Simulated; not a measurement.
# Te2Yb2, r2SCAN: a self-consistent calculation at fixed positions

Program: an electronic-structure code (development build), plane waves with its own PAW datasets. The cell matches entry 1539725 of the Crystallography Open Database, at 0.994 times its volume per atom.

## Input

Lengths are in Å, energies in eV and positions fractional. Keys for the starting density, mixing and convergence are left out.

```yaml
crystal:
  lattice:
    - [0.0, 6.34733143, 6.34733143]
    - [3.17366571, 0.0, 3.17366571]
    - [3.17366571, 3.17366571, 0.0]
  atoms:
    - { symbol: Te, position: [0.0, 0.0, 0.0] }
    - { symbol: Te, position: [0.5, 0.0, 0.0] }
    - { symbol: Yb, position: [0.25, 0.5, 0.5] }
    - { symbol: Yb, position: [0.75, 0.5, 0.5] }
kpoints:
  mp_grid: { grid: [3, 5, 5], shift: [0.5, 0.0, 0.0] }
magnetization:
  spin_polarized: true
scf:
  occupations: { method: fermi_dirac }
hamiltonian:
  pseudopotentials: { kind: paw }
  xc: r2scan
basis:
  ecutwfc: 500
```

## Result

- Free energy: -41608.6553 eV per cell, -10402.1638 eV per atom (its zero depends on the PAW datasets)
- Energy extrapolated to zero smearing: -41608.6045 eV per cell
- Valence electrons: 80
- k-points at the start of the run: 24
- Spin: collinear, with every site's spin moment under 0.01 μB

Electrons near each atom are the smooth valence density's integral over a sphere (radii in Å: Te 1.40, Yb 1.40). The spheres may overlap, only waves up to 11 Å⁻¹ are summed, and the values aren't ionic charges.

| Atom | Electrons |
|---|---|
| Te 1 | 14.27 |
| Te 2 | 14.27 |
| Yb 3 | 22.01 |
| Yb 4 | 22.01 |

Long-wave Fourier components of the smooth valence density, as its integral over the cell times exp(-iG·r), in electrons:

| h k l | d, Å | Re | Im |
|---|---|---|---|
| 2 0 0 | 3.665 | -14.4 | 0.00 |
| 0 0 1 | 3.665 | -14.4 | 0.00 |
| 0 1 0 | 3.665 | -14.4 | 0.00 |
| 2 1 1 | 3.665 | -14.4 | 0.00 |
| 0 1 1 | 3.174 | 53.8 | 0.00 |
| 2 0 1 | 3.174 | 53.8 | 0.00 |
| 2 1 0 | 3.174 | 53.8 | 0.00 |
| 2 0 -1 | 2.244 | 40.6 | 0.00 |
| 2 -1 0 | 2.244 | 40.6 | 0.00 |
| 4 1 1 | 2.244 | 40.6 | 0.00 |
| 2 2 1 | 2.244 | 40.6 | 0.00 |
| 0 1 -1 | 2.244 | 40.6 | 0.00 |
| 2 1 2 | 2.244 | 40.6 | 0.00 |
| 2 -1 -1 | 1.914 | -11.8 | 0.00 |

This state isn't known to be the ground state.
